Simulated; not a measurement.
# BaCaNi4O8, LDA: a self-consistent calculation at fixed positions

Program: an electronic-structure code (development build), plane waves with its own PAW datasets. The cell is a known structure type with other elements put in, at an estimated volume. It was generated, and needn't be a real material.

## Input

Lengths are in Å, energies in eV and positions fractional. Keys for the starting density, mixing and convergence are left out.

```yaml
crystal:
  lattice:
    - [5.4592097, 0.0, 0.0]
    - [-2.72960536, 4.72781504, 0.0]
    - [0.0, 0.0, 7.7773796]
  atoms:
    - { symbol: Ba, position: [0.0, 0.0, 0.0] }
    - { symbol: Ca, position: [0.0, 0.0, 0.5] }
    - { symbol: Ni, position: [0.3333, 0.6667, 0.2364] }
    - { symbol: Ni, position: [0.3333, 0.6667, 0.7636] }
    - { symbol: Ni, position: [0.6667, 0.3333, 0.7636] }
    - { symbol: Ni, position: [0.6667, 0.3333, 0.2364] }
    - { symbol: O, position: [0.3333, 0.6667, 0.0] }
    - { symbol: O, position: [0.6667, 0.3333, 0.0] }
    - { symbol: O, position: [0.3297, 0.0, 0.3092] }
    - { symbol: O, position: [0.0, 0.3297, 0.3092] }
    - { symbol: O, position: [0.6703, 0.6703, 0.3092] }
    - { symbol: O, position: [0.0, 0.6703, 0.6908] }
    - { symbol: O, position: [0.6703, 0.0, 0.6908] }
    - { symbol: O, position: [0.3297, 0.3297, 0.6908] }
kpoints:
  mp_grid: { grid: [4, 4, 3], shift: [0.0, 0.0, 0.5] }
magnetization:
  spin_polarized: false
scf:
  occupations: { method: methfessel_paxton, width: 0.0305 }
  lower_state_search: "off"
hamiltonian:
  pseudopotentials: { kind: paw }
  xc: lda
basis:
  ecutwfc: 420
```

## Result

- Free energy: -35083.6551 eV per cell, -2505.9754 eV per atom (its zero depends on the PAW datasets)
- Energy extrapolated to zero smearing: -35083.6544 eV per cell
- Valence electrons: 140
- k-points at the start of the run: 17
- Spin: not polarised

Electrons near each atom are the smooth valence density's integral over a sphere (radii in Å: Ba 1.40, Ca 1.40, Ni 1.38, O 0.95). The spheres may overlap, only waves up to 11 Å⁻¹ are summed, and the values aren't ionic charges.

| Atom | Electrons |
|---|---|
| Ba 1 | 7.30 |
| Ca 2 | 8.66 |
| Ni 3 | 18.16 |
| Ni 4 | 18.16 |
| Ni 5 | 18.16 |
| Ni 6 | 18.16 |
| O 7 | 5.54 |
| O 8 | 5.54 |
| O 9 | 5.54 |
| O 10 | 5.54 |
| O 11 | 5.54 |
| O 12 | 5.54 |
| O 13 | 5.54 |
| O 14 | 5.54 |

Long-wave Fourier components of the smooth valence density, as its integral over the cell times exp(-iG·r), in electrons:

| h k l | d, Å | Re | Im |
|---|---|---|---|
| 0 0 1 | 7.777 | 4.04 | 0.00 |
| 1 -1 0 | 4.728 | -22.7 | 0.00 |
| 0 1 0 | 4.728 | -22.6 | 0.00 |
| 1 0 0 | 4.728 | -22.6 | 0.00 |
| 1 -1 1 | 4.040 | -9.56 | 0.00 |
| 1 -1 -1 | 4.040 | -9.56 | 0.00 |
| 0 1 1 | 4.040 | -9.54 | 0.00 |
| 0 1 -1 | 4.040 | -9.54 | 0.00 |
| 1 0 1 | 4.040 | -9.54 | 0.00 |
| 1 0 -1 | 4.040 | -9.54 | 0.00 |
| 0 0 2 | 3.889 | -58.9 | 0.00 |
| 1 -1 2 | 3.003 | 30.8 | 0.00 |
| 1 -1 -2 | 3.003 | 30.8 | 0.00 |
| 0 1 2 | 3.003 | 30.7 | 0.00 |

This state isn't known to be the ground state.
